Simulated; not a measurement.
# N8Mo7, r2SCAN: a self-consistent calculation at fixed positions

Program: an electronic-structure code (development build), plane waves with its own PAW datasets. The cell is a crystal's, with a point defect. It was generated, and needn't be a real material.

## Input

Lengths are in Å, energies in eV and positions fractional. Keys for the starting density, mixing and convergence are left out.

```yaml
crystal:
  lattice:
    - [5.65009, 0.017908, 0.003707]
    - [2.840549, 4.872165, 0.012064]
    - [0.003631, 0.011548, 5.52323]
  atoms:
    - { symbol: "N", position: [0.635675, 0.664779, 0.860781] }
    - { symbol: "N", position: [0.303203, 0.319712, 0.319245] }
    - { symbol: Mo, position: [0.002323, 0.01224, 0.538394] }
    - { symbol: Mo, position: [0.016698, 0.946226, 0.044732] }
    - { symbol: Mo, position: [0.984199, 0.494084, 0.542519] }
    - { symbol: Mo, position: [0.471476, 0.525801, 0.023737] }
    - { symbol: Mo, position: [0.013086, 0.530144, 0.077761] }
    - { symbol: Mo, position: [0.48649, 0.526197, 0.586445] }
    - { symbol: Mo, position: [0.483732, 0.0393, 0.054815] }
    - { symbol: "N", position: [0.327952, 0.830528, 0.275458] }
    - { symbol: "N", position: [0.136226, 0.176869, 0.762337] }
    - { symbol: "N", position: [0.854366, 0.331613, 0.32767] }
    - { symbol: "N", position: [0.709247, 0.147333, 0.782715] }
    - { symbol: "N", position: [0.815991, 0.827444, 0.278374] }
    - { symbol: "N", position: [0.156348, 0.657135, 0.760078] }
kpoints:
  mp_grid: { grid: [4, 4, 3], shift: [0.5, 0.0, 0.0] }
magnetization:
  spin_polarized: false
scf:
  occupations: { method: methfessel_paxton, width: 0.069 }
  lower_state_search: "off"
hamiltonian:
  pseudopotentials: { kind: paw }
  xc: r2scan
basis:
  ecutwfc: 500
```

## Result

- Free energy: -37851.7051 eV per cell, -2523.4470 eV per atom (its zero depends on the PAW datasets)
- Energy extrapolated to zero smearing: -37851.7053 eV per cell
- Valence electrons: 138
- k-points at the start of the run: 24
- Spin: not polarised

Electrons near each atom are the smooth valence density's integral over a sphere (radii in Å: N 1.02, Mo 1.40). The spheres may overlap, only waves up to 11 Å⁻¹ are summed, and the values aren't ionic charges.

| Atom | Electrons |
|---|---|
| N 1 | 5.33 |
| N 2 | 5.12 |
| Mo 3 | 13.68 |
| Mo 4 | 13.67 |
| Mo 5 | 13.78 |
| Mo 6 | 14.00 |
| Mo 7 | 13.86 |
| Mo 8 | 13.41 |
| Mo 9 | 13.21 |
| N 10 | 5.13 |
| N 11 | 5.07 |
| N 12 | 5.22 |
| N 13 | 5.08 |
| N 14 | 5.27 |
| N 15 | 5.37 |

Long-wave Fourier components of the smooth valence density, as its integral over the cell times exp(-iG·r), in electrons:

| h k l | d, Å | Re | Im |
|---|---|---|---|
| 0 0 1 | 5.523 | 10.2 | -2.52 |
| 1 1 0 | 4.899 | 10.7 | 1.99 |
| 1 0 0 | 4.872 | 13.1 | -5.12 |
| 0 1 0 | 4.863 | -11.2 | 5.22 |
| 1 1 1 | 3.671 | -4.11 | 18.0 |
| 1 1 -1 | 3.659 | -8.36 | -3.63 |
| 0 1 1 | 3.658 | 9.47 | 2.16 |
| 1 0 -1 | 3.655 | -11.2 | -0.51 |
| 1 0 1 | 3.652 | -13.8 | -3.57 |
| 0 1 -1 | 3.642 | 5.60 | 11.8 |
| 2 1 0 | 2.825 | -6.67 | 0.96 |
| 1 2 0 | 2.820 | 5.66 | 7.36 |
| 1 -1 0 | 2.804 | 6.28 | 1.51 |
| 0 0 2 | 2.762 | 18.0 | -16.9 |

This state isn't known to be the ground state.
